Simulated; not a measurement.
# La4Sb4Au4, r2SCAN: a self-consistent calculation at fixed positions

Program: an electronic-structure code (development build), plane waves with its own PAW datasets. The cell is a known structure type with other elements put in, at an estimated volume, with no exact symmetry. It was generated, and needn't be a real material.

## Input

Lengths are in Å, energies in eV and positions fractional. Keys for the starting density, mixing and convergence are left out.

```yaml
crystal:
  lattice:
    - [2.34738529, 4.05902926, -0.00372723]
    - [-4.69848463, 0.00213781, 0.00077748]
    - [-0.00279771, -0.01386791, 16.87943954]
  atoms:
    - { symbol: La, position: [0.95399, 0.93686, 0.002914] }
    - { symbol: La, position: [0.031947, 0.051838, 0.506187] }
    - { symbol: Sb, position: [0.772309, 0.347202, 0.117454] }
    - { symbol: Sb, position: [0.384811, 0.713672, 0.612585] }
    - { symbol: Sb, position: [0.629834, 0.291439, 0.399722] }
    - { symbol: Sb, position: [0.282619, 0.582588, 0.890734] }
    - { symbol: Au, position: [0.708237, 0.294795, 0.653012] }
    - { symbol: Au, position: [0.421541, 0.648626, 0.140645] }
    - { symbol: Au, position: [0.593158, 0.308619, 0.834459] }
    - { symbol: Au, position: [0.305214, 0.551992, 0.311612] }
    - { symbol: La, position: [0.985084, 0.976635, 0.243525] }
    - { symbol: La, position: [0.03228, 0.941232, 0.722377] }
kpoints:
  mp_grid: { grid: [5, 5, 1], shift: [0.5, 0.5, 0.5] }
magnetization:
  spin_polarized: false
scf:
  occupations: { method: cold, width: 0.0472 }
  lower_state_search: "off"
hamiltonian:
  pseudopotentials: { kind: paw }
  xc: r2scan
basis:
  ecutwfc: 500
```

## Result

- Free energy: -103719.0052 eV per cell, -8643.2504 eV per atom (its zero depends on the PAW datasets)
- Energy extrapolated to zero smearing: -103719.0052 eV per cell
- Valence electrons: 180
- k-points at the start of the run: 13
- Spin: not polarised

Electrons near each atom are the smooth valence density's integral over a sphere (radii in Å: La 1.40, Sb 1.40, Au 1.40). The spheres may overlap, only waves up to 11 Å⁻¹ are summed, and the values aren't ionic charges.

| Atom | Electrons |
|---|---|
| La 1 | 8.17 |
| La 2 | 8.20 |
| Sb 3 | 13.35 |
| Sb 4 | 13.45 |
| Sb 5 | 13.19 |
| Sb 6 | 13.22 |
| Au 7 | 18.13 |
| Au 8 | 18.04 |
| Au 9 | 17.91 |
| Au 10 | 18.00 |
| La 11 | 8.33 |
| La 12 | 8.30 |

Long-wave Fourier components of the smooth valence density, as its integral over the cell times exp(-iG·r), in electrons:

| h k l | d, Å | Re | Im |
|---|---|---|---|
| 0 0 1 | 16.879 | 1.36 | 0.08 |
| 0 0 2 | 8.440 | -20.1 | -11.8 |
| 0 0 3 | 5.627 | 0.14 | 4.59 |
| 0 0 4 | 4.220 | -49.7 | -3.14 |
| 0 1 0 | 4.068 | -30.1 | -11.2 |
| 1 -1 0 | 4.065 | -14.5 | 9.55 |
| 1 0 0 | 4.060 | -26.6 | 2.28 |
| 0 1 -1 | 3.956 | -21.6 | -0.95 |
| 0 1 1 | 3.955 | 3.08 | 17.8 |
| 1 -1 -1 | 3.953 | -18.8 | 15.5 |
| 1 -1 1 | 3.951 | 28.4 | -6.46 |
| 1 0 -1 | 3.949 | 11.4 | 1.28 |
| 1 0 1 | 3.946 | -10.0 | -3.69 |
| 0 1 -2 | 3.666 | -2.28 | 9.55 |

This state isn't known to be the ground state.
